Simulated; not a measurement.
# Rh4Se8, PBE: a self-consistent calculation at fixed positions

Program: an electronic-structure code (development build), plane waves with its own PAW datasets. The cell is a slab in vacuum. It was generated, and needn't be a real material.

## Input

Lengths are in Å, energies in eV and positions fractional. Keys for the starting density, mixing and convergence are left out.

```yaml
crystal:
  lattice:
    - [6.048301, 0.0, 0.0]
    - [-0.073168, -6.056279, 0.0]
    - [0.0, 0.0, 21.51103131]
  atoms:
    - { symbol: Rh, position: [0.992207, 0.99684, 0.4300756] }
    - { symbol: Rh, position: [0.982018, 0.479646, 0.57029958] }
    - { symbol: Rh, position: [0.490817, 0.48871, 0.42959992] }
    - { symbol: Rh, position: [0.473484, 0.964509, 0.56854419] }
    - { symbol: Se, position: [0.362988, 0.358657, 0.53649765] }
    - { symbol: Se, position: [0.617994, 0.111793, 0.39514609] }
    - { symbol: Se, position: [0.09355, 0.849748, 0.6023943] }
    - { symbol: Se, position: [0.857798, 0.604015, 0.46226325] }
    - { symbol: Se, position: [0.597489, 0.578116, 0.60485391] }
    - { symbol: Se, position: [0.371348, 0.867233, 0.46274581] }
    - { symbol: Se, position: [0.861255, 0.095117, 0.53635584] }
    - { symbol: Se, position: [0.113609, 0.377957, 0.39530924] }
kpoints:
  mp_grid: { grid: [3, 3, 1], shift: [0.5, 0.5, 0.0] }
magnetization:
  spin_polarized: false
scf:
  occupations: { method: fermi_dirac }
  lower_state_search: "off"
hamiltonian:
  pseudopotentials: { kind: paw }
  xc: pbe
efield:
  axis: 3
  dipole_correction: true
  amplitude: -0.219
basis:
  ecutwfc: 420
```

## Result

- Free energy: -69366.3418 eV per cell, -5780.5285 eV per atom (its zero depends on the PAW datasets)
- Energy extrapolated to zero smearing: -69366.1639 eV per cell
- Valence electrons: 196
- k-points at the start of the run: 5
- Spin: not polarised

Electrons near each atom are the smooth valence density's integral over a sphere (radii in Å: Rh 1.40, Se 1.40). The spheres may overlap, only waves up to 11 Å⁻¹ are summed, and the values aren't ionic charges.

| Atom | Electrons |
|---|---|
| Rh 1 | 16.25 |
| Rh 2 | 16.29 |
| Rh 3 | 16.32 |
| Rh 4 | 16.26 |
| Se 5 | 15.04 |
| Se 6 | 14.95 |
| Se 7 | 15.02 |
| Se 8 | 15.04 |
| Se 9 | 14.98 |
| Se 10 | 15.07 |
| Se 11 | 15.04 |
| Se 12 | 14.97 |

Long-wave Fourier components of the smooth valence density, as its integral over the cell times exp(-iG·r), in electrons:

| h k l | d, Å | Re | Im |
|---|---|---|---|
| 0 0 1 | 21.511 | -173 | -0.46 |
| 0 0 2 | 10.755 | 113 | 0.61 |
| 0 0 3 | 7.170 | -38.3 | -0.31 |
| 0 1 0 | 6.056 | -2.81 | -0.05 |
| 1 0 0 | 6.048 | -0.43 | 0.56 |
| 0 1 1 | 5.830 | -12.9 | -2.37 |
| 0 1 -1 | 5.830 | 16.6 | 2.08 |
| 1 0 1 | 5.822 | 0.83 | -0.18 |
| 1 0 -1 | 5.822 | 0.06 | -0.63 |
| 0 0 4 | 5.378 | -25.4 | -0.30 |
| 0 1 2 | 5.277 | 20.5 | 3.55 |
| 0 1 -2 | 5.277 | -19.5 | -2.40 |
| 1 0 2 | 5.272 | -1.33 | -0.45 |
| 1 0 -2 | 5.272 | 0.27 | 0.55 |

This state isn't known to be the ground state.
